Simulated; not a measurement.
# PtCdN6C6, a composed functional: a self-consistent calculation at fixed positions

Program: an electronic-structure code (development build), plane waves with its own PAW datasets. The cell is strained, with displaced atoms. It was generated, and needn't be a real material.

## Input

Lengths are in Å, energies in eV and positions fractional. Keys for the starting density, mixing and convergence are left out.

```yaml
crystal:
  lattice:
    - [-0.01474633, 5.42653119, 5.5609045]
    - [5.50348025, 0.02862607, 5.5175321]
    - [5.50410659, 5.38378513, 0.02799973]
  atoms:
    - { symbol: Pt, position: [0.9943046, 0.00531043, 0.99752793] }
    - { symbol: Cd, position: [0.51472564, 0.49065518, 0.50031054] }
    - { symbol: "N", position: [0.73277385, 0.70601975, 0.28709933] }
    - { symbol: "N", position: [0.29581393, 0.28008766, 0.70059357] }
    - { symbol: "N", position: [0.28548347, 0.71028579, 0.71387177] }
    - { symbol: "N", position: [0.70363008, 0.30058971, 0.28964908] }
    - { symbol: "N", position: [0.71424851, 0.27490951, 0.71324466] }
    - { symbol: "N", position: [0.2926923, 0.71135707, 0.27453163] }
    - { symbol: C, position: [0.82631006, 0.81521887, 0.17708188] }
    - { symbol: C, position: [0.18453265, 0.19398993, 0.81282207] }
    - { symbol: C, position: [0.18911461, 0.81993527, 0.80339678] }
    - { symbol: C, position: [0.82673917, 0.18531825, 0.18356035] }
    - { symbol: C, position: [0.8198066, 0.17708328, 0.82042599] }
    - { symbol: C, position: [0.19226079, 0.81253676, 0.17570084] }
kpoints:
  mp_grid: { grid: [3, 3, 3], shift: [0.5, 0.0, 0.5] }
magnetization:
  spin_polarized: false
scf:
  occupations: { method: fermi_dirac }
  lower_state_search: "off"
hamiltonian:
  pseudopotentials: { kind: paw }
  xc: { exchange: { b88: 0.15, rpw86: 0.85 }, correlation: pbe }
basis:
  ecutwfc: 420
```

## Result

- Free energy: -24740.3735 eV per cell, -1767.1695 eV per atom (its zero depends on the PAW datasets)
- Energy extrapolated to zero smearing: -24740.3735 eV per cell
- Valence electrons: 92
- k-points at the start of the run: 14
- Spin: not polarised

Electrons near each atom are the smooth valence density's integral over a sphere (radii in Å: Pt 1.40, Cd 1.40, N 1.02, C 1.06). The spheres may overlap, only waves up to 11 Å⁻¹ are summed, and the values aren't ionic charges.

| Atom | Electrons |
|---|---|
| Pt 1 | 17.78 |
| Cd 2 | 18.64 |
| N 3 | 5.40 |
| N 4 | 5.46 |
| N 5 | 5.45 |
| N 6 | 5.16 |
| N 7 | 5.36 |
| N 8 | 5.53 |
| C 9 | 4.86 |
| C 10 | 4.87 |
| C 11 | 4.87 |
| C 12 | 4.41 |
| C 13 | 4.85 |
| C 14 | 5.04 |

Long-wave Fourier components of the smooth valence density, as its integral over the cell times exp(-iG·r), in electrons:

| h k l | d, Å | Re | Im |
|---|---|---|---|
| 1 0 0 | 6.361 | 0.01 | 1.96 |
| 1 1 1 | 6.338 | -0.20 | 0.69 |
| 0 0 1 | 6.294 | -0.21 | 0.37 |
| 0 1 0 | 6.294 | -0.48 | -1.65 |
| 1 1 0 | 5.525 | 50.9 | -0.16 |
| 0 1 1 | 5.511 | 51.1 | 2.75 |
| 1 0 1 | 5.391 | 50.6 | -1.20 |
| 1 0 -1 | 3.907 | 20.4 | -0.72 |
| 1 2 1 | 3.896 | 19.9 | 1.63 |
| 2 1 1 | 3.884 | 19.7 | -0.68 |
| 1 -1 0 | 3.858 | 20.1 | -2.13 |
| 1 1 2 | 3.849 | 20.0 | -0.59 |
| 0 1 -1 | 3.833 | 19.9 | -0.11 |
| 2 1 0 | 3.339 | -2.81 | 1.66 |

This state isn't known to be the ground state.
